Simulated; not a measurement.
# SO10ZnBa2ReMg, a composed functional: a self-consistent calculation at fixed positions

Program: an electronic-structure code (development build), plane waves with its own PAW datasets. The cell is a stack of two films. It was generated, and needn't be a real material.

## Input

Lengths are in Å, energies in eV and positions fractional. Keys for the starting density, mixing and convergence are left out.

```yaml
crystal:
  lattice:
    - [5.34998, 0.04467, -0.06473]
    - [-0.04467, -5.122721, 0.04135]
    - [-0.099884, -0.063806, 8.309642]
  atoms:
    - { symbol: S, position: [0.658914, 0.102695, 0.044776] }
    - { symbol: O, position: [0.154143, 0.375094, 0.333243] }
    - { symbol: O, position: [0.421077, 0.098932, 0.134111] }
    - { symbol: O, position: [0.156391, 0.842982, 0.338467] }
    - { symbol: O, position: [0.903615, 0.101868, 0.136792] }
    - { symbol: Zn, position: [0.162987, 0.106591, 0.231842] }
    - { symbol: Ba, position: [0.781626, 0.429802, 0.816676] }
    - { symbol: Ba, position: [0.277835, 0.932044, 0.821837] }
    - { symbol: Re, position: [0.279755, 0.432969, 0.550945] }
    - { symbol: O, position: [0.522457, 0.673441, 0.546986] }
    - { symbol: O, position: [0.518842, 0.188689, 0.551098] }
    - { symbol: O, position: [0.039096, 0.192141, 0.547715] }
    - { symbol: O, position: [0.039883, 0.671739, 0.547692] }
    - { symbol: O, position: [0.283449, 0.42933, 0.810336] }
    - { symbol: O, position: [0.776811, 0.933456, 0.832156] }
    - { symbol: Mg, position: [0.781773, 0.926355, 0.552933] }
kpoints:
  mp_grid: { grid: [4, 4, 2], shift: [0.0, 0.5, 0.5] }
magnetization:
  spin_polarized: true
scf:
  occupations: { method: methfessel_paxton, width: 0.0276 }
hamiltonian:
  pseudopotentials: { kind: paw }
  xc:
    exchange: { pbe: { weight: 1.0, kappa: 0.542, mu: 0.2148 } }
    correlation: pbe
basis:
  ecutwfc: 420
```

## Result

- Free energy: -34502.9418 eV per cell, -2156.4339 eV per atom (its zero depends on the PAW datasets)
- Energy extrapolated to zero smearing: -34502.9418 eV per cell
- Valence electrons: 123
- k-points at the start of the run: 16
- Spin: collinear
- Total spin moment of the cell: about 1.0 μB

Electrons near each atom are the smooth valence density's integral over a sphere (radii in Å: S 1.32, O 0.95, Zn 1.40, Ba 1.40, Re 1.40, Mg 1.40). The spheres may overlap, only waves up to 11 Å⁻¹ are summed, and the values aren't ionic charges. The spin moments are the program's own, from other spheres that don't overlap.

| Atom | Electrons | Spin moment, μB |
|---|---|---|
| S 1 | 7.65 | -0.04 |
| O 2 | 5.81 | 0.18 |
| O 3 | 6.08 | -0.03 |
| O 4 | 5.61 | 0.60 |
| O 5 | 6.10 | -0.03 |
| Zn 6 | 15.68 | 0.11 |
| Ba 7 | 7.56 | 0.00 |
| Ba 8 | 7.50 | 0.00 |
| Re 9 | 15.54 | -0.01 |
| O 10 | 5.83 | 0.00 |
| O 11 | 5.80 | 0.00 |
| O 12 | 5.85 | 0.07 |
| O 13 | 5.79 | 0.11 |
| O 14 | 5.66 | 0.01 |
| O 15 | 5.63 | -0.05 |
| Mg 16 | 10.13 | 0.00 |

Long-wave Fourier components of the smooth valence density, as its integral over the cell times exp(-iG·r), in electrons:

| h k l | d, Å | Re | Im |
|---|---|---|---|
| 0 0 1 | 8.307 | -23.9 | 8.84 |
| 1 0 0 | 5.348 | 8.06 | -18.3 |
| 0 1 0 | 5.122 | 15.3 | -16.4 |
| 1 0 -1 | 4.547 | 9.29 | 21.2 |
| 1 0 1 | 4.449 | -17.6 | 1.29 |
| 0 1 1 | 4.390 | 4.01 | -21.3 |
| 0 1 -1 | 4.330 | 23.7 | 9.02 |
| 0 0 2 | 4.154 | 5.45 | -11.5 |
| 1 -1 0 | 3.731 | 14.4 | 12.9 |
| 1 1 0 | 3.668 | -5.31 | 12.7 |
| 1 -1 -1 | 3.439 | -3.29 | -8.86 |
| 1 -1 1 | 3.368 | -17.5 | -13.9 |
| 1 1 -1 | 3.362 | 16.9 | -11.8 |
| 1 1 1 | 3.349 | -9.36 | -13.0 |

This state isn't known to be the ground state.
